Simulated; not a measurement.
# Se2CrAg, HSE06: a self-consistent calculation at fixed positions

Program: an electronic-structure code (development build), plane waves with its own PAW datasets. The cell is a known structure type with other elements put in, at an estimated volume. It was generated, and needn't be a real material.

## Input

Lengths are in Å, energies in eV and positions fractional. Keys for the starting density, mixing and convergence are left out.

```yaml
crystal:
  lattice:
    - [3.833178, 0.0, 0.0]
    - [-1.916589, 3.319632, 0.0]
    - [-1.916589, 1.106544, 6.756036]
  atoms:
    - { symbol: Se, position: [0.0, 0.0, 0.0] }
    - { symbol: Se, position: [0.13, 0.87, 0.39] }
    - { symbol: Cr, position: [0.74, 0.26, 0.22], spin: 3.0 }
    - { symbol: Ag, position: [0.26, 0.74, 0.78] }
kpoints:
  mp_grid: { grid: [3, 3, 2], shift: [0, 0, 0] }
magnetization:
  spin_polarized: true
scf:
  occupations: { method: fermi_dirac }
hamiltonian:
  pseudopotentials: { kind: paw }
  xc: hse06
basis:
  ecutwfc: 420
```

## Result

The hybrid ran on the mesh above. Its free energy and density were then corrected to a 6×6×3 mesh, by adding the change that a PBE run showed between the two meshes.

- Free energy: -21912.3649 eV per cell, -5478.0912 eV per atom (its zero depends on the PAW datasets)
- Valence electrons: 65
- k-points at the start of the run: 8
- Spin: collinear
- Total spin moment of the cell: about 3.0 μB

Electrons near each atom are the smooth valence density's integral over a sphere (radii in Å: Se 1.40, Cr 1.40, Ag 1.40). The spheres may overlap, only waves up to 11 Å⁻¹ are summed, and the values aren't ionic charges. The spin moments are the program's own, from other spheres that don't overlap.

| Atom | Electrons | Spin moment, μB |
|---|---|---|
| Se 1 | 15.25 | -0.20 |
| Se 2 | 15.23 | -0.26 |
| Cr 3 | 13.21 | 3.30 |
| Ag 4 | 18.06 | -0.04 |

Long-wave Fourier components of the smooth valence density, as its integral over the cell times exp(-iG·r), in electrons:

| h k l | d, Å | Re | Im |
|---|---|---|---|
| 0 0 1 | 6.756 | 8.97 | -4.74 |
| 0 0 2 | 3.378 | -8.14 | 12.9 |
| 0 1 0 | 3.276 | 17.9 | 11.9 |
| 1 0 0 | 3.276 | 17.9 | -11.9 |
| 1 -1 -1 | 3.276 | 17.9 | 11.9 |
| 0 1 1 | 3.155 | -12.1 | -10.8 |
| 1 0 -1 | 3.155 | -12.1 | 10.8 |
| 1 -1 0 | 3.155 | -12.1 | -10.8 |
| 0 1 -1 | 2.777 | 20.3 | -0.50 |
| 1 0 1 | 2.777 | 20.3 | 0.50 |
| 1 -1 -2 | 2.777 | 20.3 | -0.51 |
| 0 1 2 | 2.568 | -2.03 | 5.22 |
| 1 0 -2 | 2.568 | -2.03 | -5.22 |
| 1 -1 1 | 2.568 | -2.03 | 5.22 |

This state isn't known to be the ground state.
